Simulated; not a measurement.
# Sb2Zn2CuO8, r2SCAN: a self-consistent calculation at fixed positions

Program: an electronic-structure code (development build), plane waves with its own PAW datasets. The cell is a known structure type with other elements put in, then strained and with its atoms displaced. It was generated, and needn't be a real material.

## Input

Lengths are in Å, energies in eV and positions fractional. Keys for the starting density, mixing and convergence are left out.

```yaml
crystal:
  lattice:
    - [5.420212, 0.175702, 0.01409]
    - [0.6359, 6.841056, -0.005788]
    - [-2.169723, -1.827812, 4.664076]
  atoms:
    - { symbol: Sb, position: [0.868766, 0.272861, 0.130982] }
    - { symbol: Sb, position: [0.141772, 0.729975, 0.879835] }
    - { symbol: Zn, position: [0.213512, 0.186253, 0.712163] }
    - { symbol: Zn, position: [0.771629, 0.817153, 0.257258] }
    - { symbol: Cu, position: [0.489546, 0.498409, 0.491727] }
    - { symbol: O, position: [0.643511, 0.151548, 0.799344] }
    - { symbol: O, position: [0.353115, 0.84776, 0.198843] }
    - { symbol: O, position: [0.176763, 0.325433, 0.113416] }
    - { symbol: O, position: [0.81504, 0.666908, 0.876837] }
    - { symbol: O, position: [0.740134, 0.503783, 0.283254] }
    - { symbol: O, position: [0.26531, 0.495225, 0.712692] }
    - { symbol: O, position: [0.912757, 0.129722, 0.350546] }
    - { symbol: O, position: [0.093535, 0.867666, 0.649771] }
kpoints:
  mp_grid: { grid: [4, 3, 4], shift: [0.0, 0.5, 0.0] }
magnetization:
  spin_polarized: false
scf:
  occupations: { method: gaussian, width: 0.0282 }
  lower_state_search: "off"
hamiltonian:
  pseudopotentials: { kind: paw }
  xc: r2scan
basis:
  ecutwfc: 500
```

## Result

- Free energy: -30819.2830 eV per cell, -2370.7141 eV per atom (its zero depends on the PAW datasets)
- Energy extrapolated to zero smearing: -30819.2813 eV per cell
- Valence electrons: 121
- k-points at the start of the run: 26
- Spin: not polarised

Electrons near each atom are the smooth valence density's integral over a sphere (radii in Å: Sb 1.40, Zn 1.40, Cu 1.40, O 0.95). The spheres may overlap, only waves up to 11 Å⁻¹ are summed, and the values aren't ionic charges.

| Atom | Electrons |
|---|---|
| Sb 1 | 15.66 |
| Sb 2 | 15.67 |
| Zn 3 | 11.33 |
| Zn 4 | 11.20 |
| Cu 5 | 18.29 |
| O 6 | 5.90 |
| O 7 | 6.01 |
| O 8 | 5.81 |
| O 9 | 5.76 |
| O 10 | 5.91 |
| O 11 | 5.90 |
| O 12 | 5.91 |
| O 13 | 5.86 |

Long-wave Fourier components of the smooth valence density, as its integral over the cell times exp(-iG·r), in electrons:

| h k l | d, Å | Re | Im |
|---|---|---|---|
| 0 1 0 | 6.378 | -14.8 | -0.33 |
| 1 0 0 | 4.954 | 8.30 | -1.53 |
| 0 0 1 | 4.668 | -0.94 | -1.39 |
| 0 1 -1 | 4.625 | 11.5 | 1.63 |
| 1 0 -1 | 4.348 | -9.05 | 1.67 |
| 1 1 -1 | 4.238 | 5.75 | -0.38 |
| 1 -1 0 | 3.971 | 15.4 | 2.18 |
| 1 1 0 | 3.856 | 17.1 | -0.53 |
| 0 1 1 | 3.258 | 7.94 | 2.38 |
| 0 2 -1 | 3.214 | -53.6 | 1.50 |
| 0 2 0 | 3.189 | -14.0 | 0.67 |
| 1 -1 -1 | 3.174 | -42.5 | -0.04 |
| 1 2 -1 | 3.048 | 20.9 | -0.03 |
| 1 -1 1 | 2.895 | -12.5 | -0.98 |

This state isn't known to be the ground state.
